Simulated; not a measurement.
# Ca6As6, a composed functional: a self-consistent calculation at fixed positions

Program: an electronic-structure code (development build), plane waves with its own PAW datasets. The cell is disordered. It was generated, and needn't be a real material.

## Input

Lengths are in Å, energies in eV and positions fractional. Keys for the starting density, mixing and convergence are left out.

```yaml
crystal:
  lattice:
    - [5.587225, 1.770641, 0.996531]
    - [0.128622, 8.226211, 0.720486]
    - [-1.447124, -0.013661, 7.19104]
  atoms:
    - { symbol: Ca, position: [0.317109, 0.541566, 0.707074] }
    - { symbol: Ca, position: [0.152081, 0.648126, 0.133575] }
    - { symbol: Ca, position: [0.000594, 0.308293, 0.905296] }
    - { symbol: As, position: [0.569052, 0.358985, 0.400012] }
    - { symbol: As, position: [0.666932, 0.617709, 0.211448] }
    - { symbol: As, position: [0.843036, 0.011265, 0.03775] }
    - { symbol: As, position: [0.046073, 0.340977, 0.314754] }
    - { symbol: As, position: [0.829649, 0.554321, 0.561225] }
    - { symbol: As, position: [0.522488, 0.314552, 0.053389] }
    - { symbol: Ca, position: [0.59672, 0.812804, 0.831106] }
    - { symbol: Ca, position: [0.863655, 0.981273, 0.454867] }
    - { symbol: Ca, position: [0.348142, 0.989111, 0.21599] }
kpoints:
  mp_grid: { grid: [3, 3, 3], shift: [0.0, 0.0, 0.5] }
magnetization:
  spin_polarized: false
scf:
  occupations: { method: gaussian, width: 0.0149 }
  lower_state_search: "off"
hamiltonian:
  pseudopotentials: { kind: paw }
  xc: { exchange: rpbe, correlation: pbe }
basis:
  ecutwfc: 420
```

## Result

- Free energy: -40102.2162 eV per cell, -3341.8513 eV per atom (its zero depends on the PAW datasets)
- Energy extrapolated to zero smearing: -40102.2157 eV per cell
- Valence electrons: 150
- k-points at the start of the run: 14
- Spin: not polarised

Electrons near each atom are the smooth valence density's integral over a sphere (radii in Å: Ca 1.40, As 1.40). The spheres may overlap, only waves up to 11 Å⁻¹ are summed, and the values aren't ionic charges.

| Atom | Electrons |
|---|---|
| Ca 1 | 8.45 |
| Ca 2 | 8.51 |
| Ca 3 | 8.45 |
| As 4 | 13.95 |
| As 5 | 14.05 |
| As 6 | 14.03 |
| As 7 | 13.95 |
| As 8 | 14.01 |
| As 9 | 14.02 |
| Ca 10 | 8.42 |
| Ca 11 | 8.38 |
| Ca 12 | 8.45 |

Long-wave Fourier components of the smooth valence density, as the integral over the cell of the density times exp(-iG·r), in electrons:

| h k l | d, Å | Re | Im |
|---|---|---|---|
| 0 1 0 | 7.774 | -27.6 | -11.3 |
| 0 0 1 | 7.302 | 8.94 | -33.6 |
| 1 0 0 | 5.613 | -1.85 | 27.7 |
| 0 1 1 | 5.587 | 6.54 | 0.57 |
| 1 1 0 | 5.487 | 2.27 | -0.90 |
| 0 1 -1 | 5.092 | 30.1 | -3.16 |
| 1 0 -1 | 4.564 | -9.27 | -7.19 |
| 1 1 1 | 4.420 | 1.99 | 7.37 |
| 1 1 -1 | 4.354 | 10.9 | 15.7 |
| 1 0 1 | 4.345 | -2.97 | -3.14 |
| 1 -1 0 | 3.973 | 12.0 | 2.93 |
| 0 2 0 | 3.887 | 13.7 | 11.6 |
| 1 2 0 | 3.841 | 15.0 | 2.33 |
| 0 0 2 | 3.651 | 5.37 | -4.03 |

This state isn't known to be the ground state.
